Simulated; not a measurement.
# TlCs2F6BiH, PBE: a self-consistent calculation at fixed positions

Program: an electronic-structure code (development build), plane waves with its own PAW datasets. The cell is a crystal's, with a point defect. It was generated, and needn't be a real material.

## Input

Lengths are in Å, energies in eV and positions fractional. Keys for the starting density, mixing and convergence are left out.

```yaml
crystal:
  lattice:
    - [0.080348, 4.903675, 4.887679]
    - [4.818929, 0.07297, 4.895057]
    - [4.785401, 4.877525, 0.106498]
  atoms:
    - { symbol: Tl, position: [0.497469, 0.503278, 0.496638] }
    - { symbol: Cs, position: [0.244281, 0.256347, 0.242623] }
    - { symbol: Cs, position: [0.742512, 0.747678, 0.755134] }
    - { symbol: F, position: [0.769626, 0.229923, 0.226569] }
    - { symbol: F, position: [0.232956, 0.754977, 0.238639] }
    - { symbol: F, position: [0.213241, 0.77232, 0.77154] }
    - { symbol: F, position: [0.784452, 0.210174, 0.762274] }
    - { symbol: F, position: [0.230151, 0.238238, 0.763909] }
    - { symbol: F, position: [0.76653, 0.764914, 0.230748] }
    - { symbol: Bi, position: [0.002157, 0.993942, 0.00288] }
    - { symbol: H, position: [0.254909, 0.750958, 0.392396] }
kpoints:
  mp_grid: { grid: [3, 3, 4], shift: [0.0, 0.0, 0.5] }
magnetization:
  spin_polarized: false
scf:
  occupations: { method: fermi_dirac }
  lower_state_search: "off"
hamiltonian:
  pseudopotentials: { kind: paw }
  xc: pbe
basis:
  ecutwfc: 420
```

## Result

- Free energy: -40052.2205 eV per cell, -3641.1110 eV per atom (its zero depends on the PAW datasets)
- Energy extrapolated to zero smearing: -40052.1765 eV per cell
- Valence electrons: 89
- k-points at the start of the run: 18
- Spin: not polarised

Electrons near each atom are the smooth valence density's integral over a sphere (radii in Å: Tl 1.40, Cs 1.40, F 0.96, Bi 1.40, H 0.66). The spheres may overlap, only waves up to 11 Å⁻¹ are summed, and the values aren't ionic charges.

| Atom | Electrons |
|---|---|
| Tl 1 | 11.31 |
| Cs 2 | 6.69 |
| Cs 3 | 6.69 |
| F 4 | 6.69 |
| F 5 | 6.78 |
| F 6 | 6.70 |
| F 7 | 6.67 |
| F 8 | 6.67 |
| F 9 | 6.68 |
| Bi 10 | 12.77 |
| H 11 | 0.81 |

Long-wave Fourier components of the smooth valence density, as its integral over the cell times exp(-iG·r), in electrons:

| h k l | d, Å | Re | Im |
|---|---|---|---|
| 1 1 1 | 5.663 | 4.33 | -0.30 |
| 0 1 0 | 5.551 | 5.73 | 1.55 |
| 1 0 0 | 5.537 | 7.22 | -1.02 |
| 0 0 1 | 5.499 | 5.34 | -0.78 |
| 1 0 1 | 4.853 | 22.7 | 1.96 |
| 1 1 0 | 4.836 | 23.7 | 1.17 |
| 0 1 1 | 4.761 | 23.5 | 1.15 |
| 2 1 1 | 3.461 | 13.0 | 2.30 |
| 1 2 1 | 3.433 | 13.2 | 1.27 |
| 1 1 2 | 3.415 | 13.4 | 0.26 |
| 0 1 -1 | 3.392 | 12.5 | -1.62 |
| 1 -1 0 | 3.383 | 12.8 | 1.64 |
| 1 0 -1 | 3.353 | 13.3 | -0.32 |
| 2 2 1 | 2.951 | -1.10 | 0.03 |

This state isn't known to be the ground state.
